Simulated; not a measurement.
# CdNi3N, revPBE: a self-consistent calculation at fixed positions

Program: an electronic-structure code (development build), plane waves with its own PAW datasets. The cell is strained, with displaced atoms. It was generated, and needn't be a real material.

## Input

Lengths are in Å, energies in eV and positions fractional. Keys for the starting density, mixing and convergence are left out.

```yaml
crystal:
  lattice:
    - [3.867862, -0.024975, 0.021613]
    - [-0.024975, 3.79949, -0.045947]
    - [0.021613, -0.045947, 3.887116]
  atoms:
    - { symbol: Cd, position: [0.015432, 0.001698, 0.063315] }
    - { symbol: Ni, position: [0.942184, 0.494702, 0.541991] }
    - { symbol: Ni, position: [0.513639, 0.984235, 0.487302] }
    - { symbol: Ni, position: [0.466335, 0.46415, 0.004249] }
    - { symbol: "N", position: [0.508549, 0.537317, 0.488342] }
kpoints:
  mp_grid: { grid: [5, 5, 5], shift: [0.0, 0.5, 0.5] }
magnetization:
  spin_polarized: false
scf:
  occupations: { method: fermi_dirac, width: 0.0165 }
  lower_state_search: "off"
hamiltonian:
  pseudopotentials: { kind: paw }
  xc: revpbe
basis:
  ecutwfc: 420
```

## Result

- Free energy: -26174.3979 eV per cell, -5234.8796 eV per atom (its zero depends on the PAW datasets)
- Energy extrapolated to zero smearing: -26174.3961 eV per cell
- Valence electrons: 79
- k-points at the start of the run: 63
- Spin: not polarised

Electrons near each atom are the smooth valence density's integral over a sphere (radii in Å: Cd 1.40, Ni 1.38, N 1.02). The spheres may overlap, only waves up to 11 Å⁻¹ are summed, and the values aren't ionic charges.

| Atom | Electrons |
|---|---|
| Cd 1 | 19.04 |
| Ni 2 | 18.35 |
| Ni 3 | 18.47 |
| Ni 4 | 18.07 |
| N 5 | 5.25 |

Long-wave Fourier components of the smooth valence density, as its integral over the cell times exp(-iG·r), in electrons:

| h k l | d, Å | Re | Im |
|---|---|---|---|
| 0 0 1 | 3.886 | -4.02 | -3.99 |
| 1 0 0 | 3.867 | -4.06 | 2.20 |
| 0 1 0 | 3.798 | -2.98 | -1.64 |
| 1 0 1 | 2.756 | 1.40 | -9.75 |
| 0 1 -1 | 2.749 | 1.39 | 4.10 |
| 1 -1 0 | 2.728 | 3.42 | -2.52 |
| 1 0 -1 | 2.726 | 4.66 | -9.55 |
| 1 1 0 | 2.693 | 2.11 | -1.95 |
| 0 1 1 | 2.685 | 1.55 | -13.2 |
| 1 -1 1 | 2.259 | 41.4 | -6.47 |
| 1 1 -1 | 2.223 | 38.2 | 15.2 |
| 1 -1 -1 | 2.207 | 39.0 | 6.42 |
| 1 1 1 | 2.204 | 39.5 | 2.64 |
| 0 0 2 | 1.943 | 37.3 | -10.1 |

This state isn't known to be the ground state.
